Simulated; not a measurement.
# Pr2I2O2, r2SCAN with spin-orbit coupling: a self-consistent calculation at fixed positions

Program: an electronic-structure code (development build), plane waves with its own PAW datasets. The cell is a known structure type with other elements put in, at an estimated volume. It was generated, and needn't be a real material.

## Input

Lengths are in Å, energies in eV and positions fractional. Keys for the starting density, mixing and convergence are left out.

```yaml
crystal:
  lattice:
    - [3.939918, 0.0, 0.0]
    - [0.0, 3.939918, 0.0]
    - [0.0, 0.0, 9.382896]
  atoms:
    - { symbol: Pr, position: [0.75, 0.75, 0.38386], spin: 2, spin_axis: [0.0, 0.0, 1.0] }
    - { symbol: Pr, position: [0.25, 0.25, 0.61614], spin: 2, spin_axis: [0.0, 0.0, 1.0] }
    - { symbol: I, position: [0.25, 0.25, 0.17918] }
    - { symbol: I, position: [0.75, 0.75, 0.82082] }
    - { symbol: O, position: [0.75, 0.25, 0.5] }
    - { symbol: O, position: [0.25, 0.75, 0.5] }
kpoints:
  mp_grid: { grid: [5, 5, 2], shift: [0.5, 0.5, 0.5] }
magnetization:
  noncollinear: true
  spin_orbit: true
scf:
  occupations: { method: fermi_dirac }
hamiltonian:
  pseudopotentials: { kind: paw_fr }
  xc: r2scan
basis:
  ecutwfc: 500
```

## Result

- Free energy: -30048.3282 eV per cell, -5008.0547 eV per atom (its zero depends on the PAW datasets)
- Energy extrapolated to zero smearing: -30048.3204 eV per cell
- Valence electrons: 72
- k-points at the start of the run: 6
- Spin: spinor wavefunctions
- Total spin moment of the cell: about (0.0, 0.0, 4.0) μB

Electrons near each atom are the smooth valence density's integral over a sphere (radii in Å: Pr 1.40, I 1.40, O 0.95). The spheres may overlap, only waves up to 11 Å⁻¹ are summed, and the values aren't ionic charges. The spin moments are the program's own, under a smooth weight round each atom that overlaps its neighbours', so an atom can show some of a neighbour's spin and they needn't add up to the total.

| Atom | Electrons | Spin moment (x, y, z), μB |
|---|---|---|
| Pr 1 | 10.62 | 0.00, 0.00, 1.85 |
| Pr 2 | 10.62 | 0.00, 0.00, 1.85 |
| I 3 | 15.16 | 0.00, 0.00, -0.01 |
| I 4 | 15.16 | 0.00, 0.00, -0.01 |
| O 5 | 5.84 | 0.00, 0.00, 0.06 |
| O 6 | 5.84 | 0.00, 0.00, 0.06 |

Long-wave Fourier components of the smooth valence density, as its integral over the cell times exp(-iG·r), in electrons:

| h k l | d, Å | Re | Im |
|---|---|---|---|
| 0 0 1 | 9.383 | -15.3 | 0.00 |
| 0 0 2 | 4.691 | -4.11 | 0.00 |
| 0 1 1 | 3.633 | -11.8 | 0.00 |
| 0 1 -1 | 3.633 | 11.8 | 0.00 |
| 1 0 1 | 3.633 | -11.8 | 0.00 |
| 1 0 -1 | 3.633 | 11.8 | 0.00 |
| 0 0 3 | 3.128 | -22.8 | 0.00 |
| 0 1 2 | 3.017 | -27.2 | 0.00 |
| 0 1 -2 | 3.017 | 27.2 | 0.00 |
| 1 0 2 | 3.017 | -27.2 | 0.00 |
| 1 0 -2 | 3.017 | 27.2 | 0.00 |
| 1 1 0 | 2.786 | -20.3 | 0.00 |
| 1 -1 0 | 2.786 | 20.3 | 0.00 |
| 1 1 1 | 2.671 | -9.11 | 0.00 |

This state isn't known to be the ground state. An open f shell has many self-consistent states, and a run often ends in a higher one.
